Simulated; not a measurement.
# KHSiGa, r2SCAN: a self-consistent calculation at fixed positions

Program: an electronic-structure code (development build), plane waves with its own PAW datasets. The cell is a known structure type with other elements put in, at an estimated volume. It was generated, and needn't be a real material.

## Input

Lengths are in Å, energies in eV and positions fractional. Keys for the starting density, mixing and convergence are left out.

```yaml
crystal:
  lattice:
    - [4.35779, 0.0, 0.0]
    - [-2.178895, 3.773959, 0.0]
    - [0.0, 0.0, 5.339268]
  atoms:
    - { symbol: K, position: [0.0, 0.0, 0.0] }
    - { symbol: H, position: [0.6667, 0.3333, 0.8759] }
    - { symbol: Si, position: [0.3333, 0.6667, 0.4555] }
    - { symbol: Ga, position: [0.6667, 0.3333, 0.5423] }
kpoints:
  mp_grid: { grid: [5, 5, 4], shift: [0.0, 0.0, 0.0] }
magnetization:
  spin_polarized: false
scf:
  occupations: { method: gaussian, width: 0.0184 }
  lower_state_search: "off"
hamiltonian:
  pseudopotentials: { kind: paw }
  xc: r2scan
basis:
  ecutwfc: 500
```

## Result

- Free energy: -5987.4791 eV per cell, -1496.8698 eV per atom (its zero depends on the PAW datasets)
- Energy extrapolated to zero smearing: -5987.4779 eV per cell
- Valence electrons: 27
- k-points at the start of the run: 33
- Spin: not polarised

Electrons near each atom are the smooth valence density's integral over a sphere (radii in Å: K 1.40, H 0.66, Si 1.40, Ga 1.40). The spheres may overlap, only waves up to 11 Å⁻¹ are summed, and the values aren't ionic charges.

| Atom | Electrons |
|---|---|
| K 1 | 7.85 |
| H 2 | 0.63 |
| Si 3 | 3.11 |
| Ga 4 | 12.08 |

Long-wave Fourier components of the smooth valence density, as its integral over the cell times exp(-iG·r), in electrons:

| h k l | d, Å | Re | Im |
|---|---|---|---|
| 0 0 1 | 5.339 | -5.74 | 2.87 |
| 0 1 0 | 3.774 | -0.39 | -7.96 |
| 1 0 0 | 3.774 | -0.39 | 7.96 |
| 1 -1 0 | 3.774 | -0.40 | -7.96 |
| 0 1 1 | 3.082 | 12.7 | 4.99 |
| 0 1 -1 | 3.082 | 7.06 | 7.62 |
| 1 0 1 | 3.082 | 7.06 | -7.62 |
| 1 0 -1 | 3.082 | 12.7 | -4.99 |
| 1 -1 1 | 3.082 | 12.7 | 4.98 |
| 1 -1 -1 | 3.082 | 7.07 | 7.62 |
| 0 0 2 | 2.670 | 12.4 | -3.20 |
| 0 1 2 | 2.179 | -2.69 | -3.82 |
| 0 1 -2 | 2.179 | 3.03 | -6.94 |
| 1 0 2 | 2.179 | 3.03 | 6.94 |

This state isn't known to be the ground state.
